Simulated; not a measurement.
# Cl8Pb2, PBE: a self-consistent calculation at fixed positions

Program: an electronic-structure code (development build), plane waves with its own PAW datasets. The cell is a crystal's, with a point defect. It was generated, and needn't be a real material. It carries a charge of +1 e.

## Input

Lengths are in Å, energies in eV and positions fractional. Keys for the starting density, mixing and convergence are left out.

```yaml
crystal:
  lattice:
    - [0.001484, 5.426997, 0.002729]
    - [2.720208, -2.71002, 5.381829]
    - [7.816719, 2.71294, -5.271557]
  atoms:
    - { symbol: Cl, position: [0.268661, 0.778907, 0.771383] }
    - { symbol: Pb, position: [0.711684, 0.218982, 0.242837] }
    - { symbol: Cl, position: [0.879295, 0.380694, 0.66943] }
    - { symbol: Pb, position: [0.127581, 0.076733, 0.817112] }
    - { symbol: Cl, position: [0.117074, 0.549016, 0.311162] }
    - { symbol: Cl, position: [0.853367, 0.952004, 0.195832] }
    - { symbol: Cl, position: [0.373507, 0.697801, 0.925846] }
    - { symbol: Cl, position: [0.633064, 0.802737, 0.526853] }
    - { symbol: Cl, position: [0.644696, 0.304331, 0.040801] }
    - { symbol: Cl, position: [0.426874, 0.216398, 0.428266] }
kpoints:
  mp_grid: { grid: [4, 3, 2], shift: [0.0, 0.0, 0.5] }
magnetization:
  spin_polarized: false
scf:
  occupations: { method: fermi_dirac, width: 0.1366 }
  lower_state_search: "off"
hamiltonian:
  pseudopotentials: { kind: paw }
  xc: pbe
total_charge: 1
basis:
  ecutwfc: 420
```

## Result

- Free energy: -32450.1605 eV per cell, -3245.0160 eV per atom (its zero depends on the PAW datasets)
- Energy extrapolated to zero smearing: -32449.9573 eV per cell
- Valence electrons: 83
- k-points at the start of the run: 12
- Spin: not polarised

Electrons near each atom are the smooth valence density's integral over a sphere (radii in Å: Cl 1.28, Pb 1.40). The spheres may overlap, only waves up to 11 Å⁻¹ are summed, and the values aren't ionic charges.

| Atom | Electrons |
|---|---|
| Cl 1 | 6.37 |
| Pb 2 | 12.67 |
| Cl 3 | 6.00 |
| Pb 4 | 11.79 |
| Cl 5 | 6.10 |
| Cl 6 | 6.36 |
| Cl 7 | 6.18 |
| Cl 8 | 5.95 |
| Cl 9 | 6.20 |
| Cl 10 | 6.47 |

Long-wave Fourier components of the smooth valence density, as the integral over the cell of the density times exp(-iG·r), in electrons:

| h k l | d, Å | Re | Im |
|---|---|---|---|
| 0 0 1 | 9.354 | 2.81 | -1.83 |
| 0 1 0 | 5.984 | 8.07 | -11.6 |
| 0 1 -1 | 5.354 | 15.6 | -4.23 |
| 1 0 0 | 4.843 | -0.03 | 4.13 |
| 1 -1 1 | 4.839 | 1.63 | 8.04 |
| 0 1 1 | 4.777 | -7.62 | 2.42 |
| 1 0 1 | 4.721 | 21.9 | 2.35 |
| 1 -1 0 | 4.717 | -13.0 | 0.97 |
| 0 0 2 | 4.677 | -16.6 | 7.86 |
| 1 0 -1 | 3.976 | -16.3 | -8.24 |
| 1 -1 2 | 3.974 | 12.1 | 3.68 |
| 0 1 -2 | 3.932 | -4.34 | 4.29 |
| 1 0 2 | 3.781 | 3.43 | 0.00 |
| 1 -1 -1 | 3.779 | -1.24 | -9.51 |

This state isn't known to be the ground state.
